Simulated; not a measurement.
# Ca4Si4Mg4, a composed functional: a self-consistent calculation at fixed positions

Program: an electronic-structure code (development build), plane waves with its own PAW datasets. The cell is strained, with displaced atoms. It was generated, and needn't be a real material.

## Input

Lengths are in Å, energies in eV and positions fractional. Keys for the starting density, mixing and convergence are left out.

```yaml
crystal:
  lattice:
    - [7.240132, -0.108264, 0.002194]
    - [-0.064164, 4.382076, -0.018548]
    - [0.002445, -0.034876, 8.163381]
  atoms:
    - { symbol: Ca, position: [0.013128, 0.259129, 0.678301] }
    - { symbol: Ca, position: [0.484564, 0.752743, 0.179577] }
    - { symbol: Ca, position: [0.524541, 0.241415, 0.82793] }
    - { symbol: Ca, position: [0.974232, 0.752748, 0.317157] }
    - { symbol: Si, position: [0.270208, 0.240112, 0.387222] }
    - { symbol: Si, position: [0.229025, 0.741618, 0.888852] }
    - { symbol: Si, position: [0.773437, 0.254442, 0.11576] }
    - { symbol: Si, position: [0.728632, 0.735208, 0.617672] }
    - { symbol: Mg, position: [0.139161, 0.256012, 0.066541] }
    - { symbol: Mg, position: [0.354986, 0.753241, 0.569029] }
    - { symbol: Mg, position: [0.645026, 0.260576, 0.440311] }
    - { symbol: Mg, position: [0.84869, 0.749883, 0.934608] }
kpoints:
  mp_grid: { grid: [3, 4, 3], shift: [0.0, 0.5, 0.5] }
magnetization:
  spin_polarized: false
scf:
  occupations: { method: fermi_dirac }
  lower_state_search: "off"
hamiltonian:
  pseudopotentials: { kind: paw }
  xc: { exchange: rpw86, correlation: pbe }
basis:
  ecutwfc: 420
```

## Result

- Free energy: -17673.0198 eV per cell, -1472.7517 eV per atom (its zero depends on the PAW datasets)
- Energy extrapolated to zero smearing: -17673.0017 eV per cell
- Valence electrons: 96
- k-points at the start of the run: 18
- Spin: not polarised

Electrons near each atom are the smooth valence density's integral over a sphere (radii in Å: Ca 1.40, Si 1.40, Mg 1.40). The spheres may overlap, only waves up to 11 Å⁻¹ are summed, and the values aren't ionic charges.

| Atom | Electrons |
|---|---|
| Ca 1 | 8.51 |
| Ca 2 | 8.51 |
| Ca 3 | 8.52 |
| Ca 4 | 8.51 |
| Si 5 | 3.32 |
| Si 6 | 3.32 |
| Si 7 | 3.37 |
| Si 8 | 3.36 |
| Mg 9 | 9.08 |
| Mg 10 | 9.05 |
| Mg 11 | 9.07 |
| Mg 12 | 9.08 |

Long-wave Fourier components of the smooth valence density, as the integral over the cell of the density times exp(-iG·r), in electrons:

| h k l | d, Å | Re | Im |
|---|---|---|---|
| 0 0 1 | 8.163 | 0.47 | 0.15 |
| 1 0 0 | 7.238 | 0.03 | 1.58 |
| 1 0 1 | 5.417 | 6.67 | -0.16 |
| 1 0 -1 | 5.415 | 7.08 | 0.64 |
| 0 1 0 | 4.380 | -0.74 | 0.03 |
| 0 0 2 | 4.082 | 5.89 | -0.64 |
| 0 1 -1 | 3.874 | -6.06 | 0.28 |
| 0 1 1 | 3.846 | 6.71 | 0.04 |
| 1 -1 0 | 3.798 | -0.77 | 0.14 |
| 1 1 0 | 3.699 | -0.68 | -1.10 |
| 2 0 0 | 3.619 | 10.4 | 0.02 |
| 1 0 2 | 3.556 | -13.8 | -0.53 |
| 1 0 -2 | 3.555 | 12.4 | 0.72 |
| 1 -1 1 | 3.453 | 14.9 | -0.57 |

This state isn't known to be the ground state.
